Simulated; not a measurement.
# In2Br6, PBE with spin-orbit coupling: a self-consistent calculation at fixed positions

Program: an electronic-structure code (development build), plane waves with its own PAW datasets. The cell matches entry 1539511 of the Crystallography Open Database, at 1.042 times its volume per atom.

## Input

Lengths are in Å, energies in eV and positions fractional. Keys for the starting density, mixing and convergence are left out.

```yaml
crystal:
  lattice:
    - [6.737321, 0.0, 0.0]
    - [3.36866, -5.900478, 0.0]
    - [2.188058, 0.0, -6.358182]
  atoms:
    - { symbol: In, position: [0.1666, 0.6668, 0.0] }
    - { symbol: In, position: [0.8334, 0.3332, 0.0] }
    - { symbol: Br, position: [0.2309, 0.0, 0.7538] }
    - { symbol: Br, position: [0.7691, 0.0, 0.2462] }
    - { symbol: Br, position: [0.928, 0.6508, 0.7579] }
    - { symbol: Br, position: [0.4212, 0.6508, 0.2421] }
    - { symbol: Br, position: [0.072, 0.3492, 0.2421] }
    - { symbol: Br, position: [0.5788, 0.3492, 0.7579] }
kpoints:
  mp_grid: { grid: [3, 3, 3], shift: [0.0, 0.5, 0.5] }
magnetization:
  noncollinear: true
  spin_orbit: true
scf:
  occupations: { method: methfessel_paxton, width: 0.0789 }
hamiltonian:
  pseudopotentials: { kind: paw_fr }
  xc: pbe
basis:
  ecutwfc: 420
```

## Result

- Free energy: -27907.3826 eV per cell, -3488.4228 eV per atom (its zero depends on the PAW datasets)
- Energy extrapolated to zero smearing: -27907.3826 eV per cell
- Valence electrons: 68
- k-points at the start of the run: 10
- Spin: spinor wavefunctions, with every site's spin moment under 0.01 μB

Electrons near each atom are the smooth valence density's integral over a sphere (radii in Å: In 1.40, Br 1.40). The spheres may overlap, only waves up to 11 Å⁻¹ are summed, and the values aren't ionic charges.

| Atom | Electrons |
|---|---|
| In 1 | 11.34 |
| In 2 | 11.34 |
| Br 3 | 6.06 |
| Br 4 | 6.06 |
| Br 5 | 6.07 |
| Br 6 | 6.07 |
| Br 7 | 6.07 |
| Br 8 | 6.07 |

Long-wave Fourier components of the smooth valence density, as its integral over the cell times exp(-iG·r), in electrons:

| h k l | d, Å | Re | Im |
|---|---|---|---|
| 0 0 1 | 6.358 | 23.6 | 0.00 |
| 0 1 0 | 5.901 | -12.6 | 0.00 |
| 1 0 0 | 5.606 | 12.1 | 0.00 |
| 1 1 0 | 5.606 | 12.1 | 0.00 |
| 1 0 1 | 4.970 | 11.0 | 0.00 |
| 1 1 1 | 4.970 | 11.0 | 0.00 |
| 0 1 1 | 4.325 | -9.75 | 0.00 |
| 0 1 -1 | 4.325 | -9.75 | 0.00 |
| 1 0 -1 | 3.711 | 8.05 | 0.00 |
| 1 1 -1 | 3.711 | 8.05 | 0.00 |
| 1 -1 0 | 3.347 | -15.7 | 0.00 |
| 1 2 0 | 3.347 | -15.7 | 0.00 |
| 2 1 1 | 3.312 | 16.3 | 0.00 |
| 1 2 1 | 3.195 | 3.10 | 0.00 |

This state isn't known to be the ground state.
